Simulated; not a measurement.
# Cd2Se4O10, PBE: a self-consistent calculation at fixed positions

Program: an electronic-structure code (development build), plane waves with its own PAW datasets. The cell is a slab in vacuum. It was generated, and needn't be a real material.

## Input

Lengths are in Å, energies in eV and positions fractional. Keys for the starting density, mixing and convergence are left out.

```yaml
crystal:
  lattice:
    - [6.977255, 0.0, 0.0]
    - [1.435485, 5.62895, 0.0]
    - [0.0, 0.0, 21.34880577]
  atoms:
    - { symbol: Cd, position: [0.219727, 0.949973, 0.4774757] }
    - { symbol: Cd, position: [0.479663, 0.367254, 0.43319594] }
    - { symbol: Se, position: [0.957898, 0.449194, 0.39385558] }
    - { symbol: Se, position: [0.34557, 0.495879, 0.57946962] }
    - { symbol: Se, position: [0.745077, 0.880316, 0.50998702] }
    - { symbol: Se, position: [0.921569, 0.283611, 0.58581362] }
    - { symbol: O, position: [0.77783, 0.43011, 0.44732945] }
    - { symbol: O, position: [0.109877, 0.65371, 0.60370318] }
    - { symbol: O, position: [0.913704, 0.907971, 0.45444391] }
    - { symbol: O, position: [0.131047, 0.151286, 0.56153436] }
    - { symbol: O, position: [0.179198, 0.279224, 0.42723196] }
    - { symbol: O, position: [0.35102, 0.567214, 0.51417119] }
    - { symbol: O, position: [0.53223, 0.041999, 0.47859249] }
    - { symbol: O, position: [0.373879, 0.733937, 0.39208298] }
    - { symbol: O, position: [0.505713, 0.686643, 0.60791702] }
    - { symbol: O, position: [0.74637, 0.09562, 0.56018747] }
kpoints:
  mp_grid: { grid: [3, 3, 1], shift: [0.0, 0.0, 0.0] }
magnetization:
  spin_polarized: false
scf:
  occupations: { method: fermi_dirac }
hamiltonian:
  pseudopotentials: { kind: paw }
  xc: pbe
basis:
  ecutwfc: 420
efield:
  axis: 3
  dipole_correction: true
```

## Result

- Free energy: -44039.5809 eV per cell, -2752.4738 eV per atom (its zero depends on the PAW datasets)
- Energy extrapolated to zero smearing: -44039.3668 eV per cell
- Valence electrons: 164
- k-points at the start of the run: 5
- Spin: not polarised

Electrons near each atom are the smooth valence density's integral over a sphere (radii in Å: Cd 1.40, Se 1.40, O 0.95). The spheres may overlap, only waves up to 11 Å⁻¹ are summed, and the values aren't ionic charges.

| Atom | Electrons |
|---|---|
| Cd 1 | 18.75 |
| Cd 2 | 18.84 |
| Se 3 | 15.67 |
| Se 4 | 17.39 |
| Se 5 | 16.95 |
| Se 6 | 15.95 |
| O 7 | 5.65 |
| O 8 | 5.60 |
| O 9 | 5.71 |
| O 10 | 5.86 |
| O 11 | 5.67 |
| O 12 | 6.18 |
| O 13 | 5.81 |
| O 14 | 5.37 |
| O 15 | 5.48 |
| O 16 | 5.83 |

Long-wave Fourier components of the smooth valence density, as its integral over the cell times exp(-iG·r), in electrons:

| h k l | d, Å | Re | Im |
|---|---|---|---|
| 0 0 1 | 21.349 | -147 | -2.36 |
| 0 0 2 | 10.674 | 103 | 4.43 |
| 0 0 3 | 7.116 | -46.9 | -6.31 |
| 1 0 0 | 6.761 | 0.99 | -13.3 |
| 1 0 1 | 6.445 | 0.69 | 13.0 |
| 1 0 -1 | 6.445 | 0.61 | 9.92 |
| 1 0 2 | 5.712 | -4.22 | -10.7 |
| 1 0 -2 | 5.712 | -5.16 | -2.78 |
| 0 1 0 | 5.629 | -14.0 | -12.1 |
| 0 1 1 | 5.443 | 4.36 | 13.0 |
| 0 1 -1 | 5.443 | 10.5 | 7.90 |
| 0 0 4 | 5.337 | -1.89 | 8.41 |
| 0 1 2 | 4.979 | 14.4 | -8.90 |
| 0 1 -2 | 4.979 | 4.73 | -1.89 |

This state isn't known to be the ground state.
